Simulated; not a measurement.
# HgO3, PBE: a self-consistent calculation at fixed positions

Program: an electronic-structure code (development build), plane waves with its own PAW datasets. The system is an isolated atom, molecule or cluster in a periodic box.

## Input

Lengths are in Å, energies in eV and positions fractional. Keys for the starting density, mixing and convergence are left out.

```yaml
crystal:
  lattice:
    - [12.747252, 0.0, 0.0]
    - [0.0, 12.747252, 0.0]
    - [0.0, 0.0, 12.747252]
  atoms:
    - { symbol: Hg, position: [0.5, 0.5, 0.5] }
    - { symbol: O, position: [0.619874668, 0.5, 0.549246529] }
    - { symbol: O, position: [0.440062666, 0.603814508, 0.549246529] }
    - { symbol: O, position: [0.440062666, 0.396185492, 0.549246529] }
kpoints:
  mp_grid: { grid: [1, 1, 1], shift: [0.0, 0.0, 0.0] }
magnetization:
  spin_polarized: false
scf:
  occupations: { method: gaussian, width: 0.0326 }
  lower_state_search: "off"
hamiltonian:
  pseudopotentials: { kind: paw }
  xc: pbe
basis:
  ecutwfc: 420
```

## Result

- Free energy: -15498.0259 eV per cell, -3874.5065 eV per atom (its zero depends on the PAW datasets)
- Energy extrapolated to zero smearing: -15498.0259 eV per cell
- Valence electrons: 38
- k-points at the start of the run: 1
- Spin: not polarised

Electrons near each atom are the smooth valence density's integral over a sphere (radii in Å: Hg 1.40, O 0.95). The spheres may overlap, only waves up to 11 Å⁻¹ are summed, and the values aren't ionic charges.

| Atom | Electrons |
|---|---|
| Hg 1 | 20.86 |
| O 2 | 5.76 |
| O 3 | 5.76 |
| O 4 | 5.76 |

Long-wave Fourier components of the smooth valence density, as its integral over the cell times exp(-iG·r), in electrons:

| h k l | d, Å | Re | Im |
|---|---|---|---|
| 0 0 1 | 12.747 | -36.2 | 5.58 |
| 0 1 0 | 12.747 | -34.5 | 0.00 |
| 1 0 0 | 12.747 | -34.5 | -0.32 |
| 0 1 1 | 9.014 | 33.0 | -4.72 |
| 0 1 -1 | 9.014 | 33.0 | 4.72 |
| 1 0 1 | 9.014 | 33.0 | -4.42 |
| 1 0 -1 | 9.014 | 32.9 | 5.01 |
| 1 1 0 | 9.014 | 31.4 | -0.60 |
| 1 -1 0 | 9.014 | 31.4 | -0.60 |
| 1 1 1 | 7.360 | -29.8 | 4.50 |
| 1 1 -1 | 7.360 | -30.2 | -3.38 |
| 1 -1 1 | 7.360 | -29.8 | 4.50 |
| 1 -1 -1 | 7.360 | -30.2 | -3.38 |
| 0 0 2 | 6.374 | 31.3 | -9.95 |

This state isn't known to be the ground state.
